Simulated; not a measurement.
# F6MgPd, LDA with spin-orbit coupling: a self-consistent calculation at fixed positions

Program: an electronic-structure code (development build), plane waves with its own PAW datasets. The cell is strained, with displaced atoms. It was generated, and needn't be a real material.

## Input

Lengths are in Å, energies in eV and positions fractional. Keys for the starting density, mixing and convergence are left out.

```yaml
crystal:
  lattice:
    - [2.309503, 4.22108, 0.006305]
    - [-2.571766, 4.372498, -0.017019]
    - [0.108466, -2.870107, 4.593187]
  atoms:
    - { symbol: F, position: [0.264154, 0.617269, 0.795635] }
    - { symbol: F, position: [0.895947, 0.26281, 0.788413] }
    - { symbol: F, position: [0.613172, 0.909283, 0.769017] }
    - { symbol: F, position: [0.754934, 0.374335, 0.227425] }
    - { symbol: F, position: [0.111473, 0.730405, 0.213456] }
    - { symbol: F, position: [0.3678, 0.107701, 0.219887] }
    - { symbol: Mg, position: [0.505296, 0.507633, 0.493747] }
    - { symbol: Pd, position: [0.012221, 0.011596, 0.996245], spin: 1, spin_axis: [0.02002, -0.52981, 0.84788] }
kpoints:
  mp_grid: { grid: [5, 4, 4], shift: [0.5, 0.5, 0.0] }
magnetization:
  noncollinear: true
  spin_orbit: true
scf:
  occupations: { method: fermi_dirac, width: 0.0656 }
hamiltonian:
  pseudopotentials: { kind: paw_fr }
  xc: lda
basis:
  ecutwfc: 420
```

## Result

- Free energy: -13510.0778 eV per cell, -1688.7597 eV per atom (its zero depends on the PAW datasets)
- Energy extrapolated to zero smearing: -13510.0778 eV per cell
- Valence electrons: 70
- k-points at the start of the run: 80
- Spin: spinor wavefunctions, with every site's spin moment under 0.01 μB

Electrons near each atom are the smooth valence density's integral over a sphere (radii in Å: F 0.96, Mg 1.40, Pd 1.40). The spheres may overlap, only waves up to 11 Å⁻¹ are summed, and the values aren't ionic charges.

| Atom | Electrons |
|---|---|
| F 1 | 6.73 |
| F 2 | 6.75 |
| F 3 | 6.69 |
| F 4 | 6.75 |
| F 5 | 6.67 |
| F 6 | 6.80 |
| Mg 7 | 9.49 |
| Pd 8 | 18.91 |

Long-wave Fourier components of the smooth valence density, as its integral over the cell times exp(-iG·r), in electrons:

| h k l | d, Å | Re | Im |
|---|---|---|---|
| 0 0 1 | 4.590 | 13.8 | -0.14 |
| 0 1 0 | 4.141 | 5.58 | -1.35 |
| 1 1 -1 | 4.099 | 7.31 | -0.95 |
| 1 0 0 | 3.964 | 5.96 | -1.48 |
| 0 1 -1 | 3.696 | 23.0 | -2.39 |
| 1 1 0 | 3.638 | 23.3 | -2.87 |
| 1 0 -1 | 3.531 | 24.4 | -1.90 |
| 0 1 1 | 2.688 | 13.5 | 0.08 |
| 1 1 -2 | 2.688 | 14.3 | -4.23 |
| 1 0 1 | 2.653 | 14.2 | -2.42 |
| 1 2 -1 | 2.536 | 1.66 | -3.35 |
| 1 -1 0 | 2.437 | 1.24 | 0.74 |
| 2 1 -1 | 2.403 | 2.69 | -3.34 |
| 0 1 -2 | 2.337 | 2.45 | 1.78 |

This state isn't known to be the ground state.
